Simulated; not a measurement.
# Ca8F15N, PBEsol: a self-consistent calculation at fixed positions

Program: an electronic-structure code (development build), plane waves with its own PAW datasets. The cell is a crystal's, with a point defect. It was generated, and needn't be a real material.

## Input

Lengths are in Å, energies in eV and positions fractional. Keys for the starting density, mixing and convergence are left out.

```yaml
crystal:
  lattice:
    - [0.0, 5.40542047, 5.40542047]
    - [5.40542047, 0.0, 5.40542047]
    - [5.40542047, 5.40542047, 0.0]
  atoms:
    - { symbol: Ca, position: [0.0, 0.0, 0.0] }
    - { symbol: Ca, position: [0.0, 0.0, 0.5] }
    - { symbol: Ca, position: [0.0, 0.5, 0.0] }
    - { symbol: Ca, position: [0.0, 0.5, 0.5] }
    - { symbol: Ca, position: [0.5, 0.0, 0.0] }
    - { symbol: Ca, position: [0.5, 0.0, 0.5] }
    - { symbol: Ca, position: [0.5, 0.5, 0.0] }
    - { symbol: Ca, position: [0.5, 0.5, 0.5] }
    - { symbol: F, position: [0.125, 0.125, 0.125] }
    - { symbol: F, position: [0.125, 0.125, 0.625] }
    - { symbol: F, position: [0.125, 0.625, 0.125] }
    - { symbol: F, position: [0.125, 0.625, 0.625] }
    - { symbol: F, position: [0.625, 0.125, 0.125] }
    - { symbol: F, position: [0.625, 0.125, 0.625] }
    - { symbol: F, position: [0.625, 0.625, 0.125] }
    - { symbol: F, position: [0.625, 0.625, 0.625] }
    - { symbol: F, position: [0.375, 0.375, 0.375] }
    - { symbol: F, position: [0.375, 0.375, 0.875] }
    - { symbol: F, position: [0.375, 0.875, 0.375] }
    - { symbol: F, position: [0.375, 0.875, 0.875] }
    - { symbol: F, position: [0.875, 0.375, 0.375] }
    - { symbol: F, position: [0.875, 0.375, 0.875] }
    - { symbol: F, position: [0.875, 0.875, 0.375] }
    - { symbol: "N", position: [0.875, 0.875, 0.875], spin: 1.0 }
kpoints:
  mp_grid: { grid: [3, 3, 3], shift: [0.0, 0.0, 0.0] }
magnetization:
  spin_polarized: true
scf:
  occupations: { method: fermi_dirac }
hamiltonian:
  pseudopotentials: { kind: paw }
  xc: pbesol
basis:
  ecutwfc: 420
total_charge: -1
```

## Result

- Free energy: -26771.5230 eV per cell, -1115.4801 eV per atom (its zero depends on the PAW datasets)
- Energy extrapolated to zero smearing: -26771.4283 eV per cell
- Valence electrons: 191
- k-points at the start of the run: 4
- Spin: collinear
- Total spin moment of the cell: about 1.0 μB

Electrons near each atom are the smooth valence density's integral over a sphere (radii in Å: Ca 1.40, F 0.96, N 1.02). The spheres may overlap, only waves up to 11 Å⁻¹ are summed, and the values aren't ionic charges. The spin moments are the program's own, from other spheres that don't overlap.

| Atom | Electrons | Spin moment, μB |
|---|---|---|
| Ca 1 | 8.67 | 0.01 |
| Ca 2 | 8.67 | 0.01 |
| Ca 3 | 8.67 | 0.01 |
| Ca 4 | 8.60 | 0.00 |
| Ca 5 | 8.67 | 0.01 |
| Ca 6 | 8.60 | 0.00 |
| Ca 7 | 8.60 | 0.00 |
| Ca 8 | 8.60 | 0.00 |
| F 9 | 6.74 | 0.00 |
| F 10 | 6.74 | 0.01 |
| F 11 | 6.74 | 0.01 |
| F 12 | 6.74 | 0.01 |
| F 13 | 6.74 | 0.01 |
| F 14 | 6.74 | 0.01 |
| F 15 | 6.74 | 0.01 |
| F 16 | 6.74 | 0.00 |
| F 17 | 6.74 | 0.00 |
| F 18 | 6.74 | 0.00 |
| F 19 | 6.74 | 0.00 |
| F 20 | 6.74 | 0.00 |
| F 21 | 6.74 | 0.00 |
| F 22 | 6.74 | 0.00 |
| F 23 | 6.74 | 0.00 |
| N 24 | 4.65 | 0.73 |

Long-wave Fourier components of the smooth valence density, as its integral over the cell times exp(-iG·r), in electrons:

| h k l | d, Å | Re | Im |
|---|---|---|---|
| 0 0 1 | 6.242 | -1.20 | -1.27 |
| 0 1 0 | 6.242 | -1.20 | -1.27 |
| 1 0 0 | 6.242 | -1.20 | -1.27 |
| 1 1 1 | 6.242 | 1.20 | -1.27 |
| 0 1 1 | 5.405 | 0.00 | -1.80 |
| 1 0 1 | 5.405 | 0.00 | -1.80 |
| 1 1 0 | 5.405 | 0.00 | -1.80 |
| 0 1 -1 | 3.822 | -1.89 | 0.00 |
| 1 0 -1 | 3.822 | -1.89 | 0.00 |
| 1 1 2 | 3.822 | 1.89 | 0.00 |
| 1 2 1 | 3.822 | 1.89 | 0.00 |
| 1 -1 0 | 3.822 | -1.89 | 0.00 |
| 2 1 1 | 3.822 | 1.89 | 0.00 |
| 0 1 2 | 3.260 | 1.41 | -1.44 |

This state isn't known to be the ground state.
